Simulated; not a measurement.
# O8Sn4AuLi, PBEsol: a self-consistent calculation at fixed positions

Program: an electronic-structure code (development build), plane waves with its own PAW datasets. The cell is a known structure type with other elements put in, at an estimated volume. It was generated, and needn't be a real material.

## Input

Lengths are in Å, energies in eV and positions fractional. Keys for the starting density, mixing and convergence are left out.

```yaml
crystal:
  lattice:
    - [-5.603036, 0.0, 0.0]
    - [0.0, -5.597111, 0.0]
    - [0.0, 2.798555, 6.054697]
  atoms:
    - { symbol: O, position: [0.747, 0.7532, 0.0] }
    - { symbol: O, position: [0.253, 0.2468, 0.0] }
    - { symbol: O, position: [0.747, 0.2468, 0.0] }
    - { symbol: O, position: [0.253, 0.7532, 0.0] }
    - { symbol: Sn, position: [0.0, 0.14907, 0.29814] }
    - { symbol: Sn, position: [0.0, 0.85093, 0.70186] }
    - { symbol: Sn, position: [0.5, 0.35036, 0.70072] }
    - { symbol: Sn, position: [0.5, 0.64964, 0.29928] }
    - { symbol: Au, position: [0.5, 0.0, 0.0] }
    - { symbol: O, position: [0.7508, 0.0, 0.5] }
    - { symbol: O, position: [0.2492, 0.5, 0.5] }
    - { symbol: O, position: [0.2492, 0.0, 0.5] }
    - { symbol: O, position: [0.7508, 0.5, 0.5] }
    - { symbol: Li, position: [0.0, 0.5, 0.0] }
kpoints:
  mp_grid: { grid: [3, 4, 3], shift: [0.5, 0.5, 0.5] }
magnetization:
  spin_polarized: false
scf:
  occupations: { method: fermi_dirac }
  lower_state_search: "off"
hamiltonian:
  pseudopotentials: { kind: paw }
  xc: pbesol
basis:
  ecutwfc: 420
```

## Result

- Free energy: -41489.7939 eV per cell, -2963.5567 eV per atom (its zero depends on the PAW datasets)
- Energy extrapolated to zero smearing: -41489.7237 eV per cell
- Valence electrons: 126
- k-points at the start of the run: 12
- Spin: not polarised

Electrons near each atom are the smooth valence density's integral over a sphere (radii in Å: O 0.95, Sn 1.40, Au 1.40, Li 1.40). The spheres may overlap, only waves up to 11 Å⁻¹ are summed, and the values aren't ionic charges.

| Atom | Electrons |
|---|---|
| O 1 | 5.58 |
| O 2 | 5.58 |
| O 3 | 5.58 |
| O 4 | 5.58 |
| Sn 5 | 12.01 |
| Sn 6 | 12.01 |
| Sn 7 | 12.01 |
| Sn 8 | 12.01 |
| Au 9 | 18.50 |
| O 10 | 5.56 |
| O 11 | 5.56 |
| O 12 | 5.56 |
| O 13 | 5.56 |
| Li 14 | 3.32 |

Long-wave Fourier components of the smooth valence density, as its integral over the cell times exp(-iG·r), in electrons:

| h k l | d, Å | Re | Im |
|---|---|---|---|
| 0 0 1 | 6.055 | 4.88 | 0.00 |
| 1 0 0 | 5.603 | -14.1 | 0.00 |
| 0 1 0 | 5.081 | 13.8 | 0.00 |
| 0 1 -1 | 5.081 | 13.8 | 0.00 |
| 1 0 1 | 4.112 | -12.4 | 0.00 |
| 1 0 -1 | 4.112 | -12.4 | 0.00 |
| 1 1 0 | 3.764 | 6.94 | 0.00 |
| 1 1 -1 | 3.764 | 6.94 | 0.00 |
| 1 -1 0 | 3.764 | 6.94 | 0.00 |
| 1 -1 1 | 3.764 | 6.94 | 0.00 |
| 0 1 1 | 3.274 | 10.8 | 0.00 |
| 0 1 -2 | 3.274 | 10.8 | 0.00 |
| 0 0 2 | 3.027 | 22.6 | 0.00 |
| 1 1 1 | 2.827 | -41.8 | 0.00 |

This state isn't known to be the ground state.
